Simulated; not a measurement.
# Y2O4Cu2, r2SCAN +U: a self-consistent calculation at fixed positions

Program: an electronic-structure code (development build), plane waves with its own PAW datasets. The cell is strained, with displaced atoms. It was generated, and needn't be a real material.

## Input

Lengths are in Å, energies in eV and positions fractional. Keys for the starting density, mixing and convergence are left out.

```yaml
crystal:
  lattice:
    - [1.750693, 3.054517, 0.015762]
    - [-1.811783, 3.089788, -0.004796]
    - [0.066244, 0.020401, 11.549789]
  atoms:
    - { symbol: "Y", position: [0.046637, 0.989835, 0.014464] }
    - { symbol: "Y", position: [0.965398, 0.971021, 0.501447] }
    - { symbol: O, position: [0.342496, 0.293542, 0.107072] }
    - { symbol: O, position: [0.638472, 0.651741, 0.603259] }
    - { symbol: O, position: [0.290284, 0.358623, 0.386194] }
    - { symbol: O, position: [0.689728, 0.722656, 0.919234] }
    - { symbol: Cu, position: [0.304739, 0.346999, 0.246198] }
    - { symbol: Cu, position: [0.696791, 0.721599, 0.736525] }
kpoints:
  mp_grid: { grid: [6, 6, 2], shift: [0.5, 0.5, 0.5] }
magnetization:
  spin_polarized: true
scf:
  occupations: { method: gaussian, width: 0.023 }
hamiltonian:
  pseudopotentials: { kind: paw }
  xc: r2scan
  hubbard:
    projectors: all-electron-ortho-atomic
    sites: [{ species: Cu, l: d, u: 4.16, j: 0.48 }]
basis:
  ecutwfc: 500
```

## Result

- Free energy: -23262.4180 eV per cell, -2907.8023 eV per atom (its zero depends on the PAW datasets)
- Energy extrapolated to zero smearing: -23262.4180 eV per cell
- Valence electrons: 84
- k-points at the start of the run: 36
- Spin: collinear, with every site's spin moment under 0.01 μB

Electrons near each atom are the smooth valence density's integral over a sphere (radii in Å: Y 1.40, O 0.95, Cu 1.40). The spheres may overlap, only waves up to 11 Å⁻¹ are summed, and the values aren't ionic charges.

| Atom | Electrons |
|---|---|
| Y 1 | 8.98 |
| Y 2 | 8.82 |
| O 3 | 5.94 |
| O 4 | 5.91 |
| O 5 | 5.85 |
| O 6 | 5.69 |
| Cu 7 | 20.48 |
| Cu 8 | 19.43 |

Long-wave Fourier components of the smooth valence density, as the integral over the cell of the density times exp(-iG·r), in electrons:

| h k l | d, Å | Re | Im |
|---|---|---|---|
| 0 0 1 | 11.549 | -0.48 | -2.05 |
| 0 0 2 | 5.775 | -11.3 | -5.96 |
| 0 0 3 | 3.850 | 5.40 | -0.12 |
| 0 1 0 | 3.108 | -8.01 | 4.07 |
| 1 1 0 | 3.072 | -22.1 | 5.96 |
| 1 0 0 | 3.055 | -7.81 | -0.85 |
| 0 1 -1 | 3.008 | 38.4 | -7.93 |
| 0 1 1 | 2.995 | -32.8 | 4.07 |
| 1 1 1 | 2.971 | 25.4 | -4.51 |
| 1 1 -1 | 2.966 | -28.7 | 2.61 |
| 1 0 1 | 2.962 | -36.8 | -3.39 |
| 1 0 -1 | 2.945 | 36.5 | -2.27 |
| 0 0 4 | 2.887 | 23.7 | 5.18 |
| 0 1 -2 | 2.746 | 17.2 | 0.77 |

This state isn't known to be the ground state.
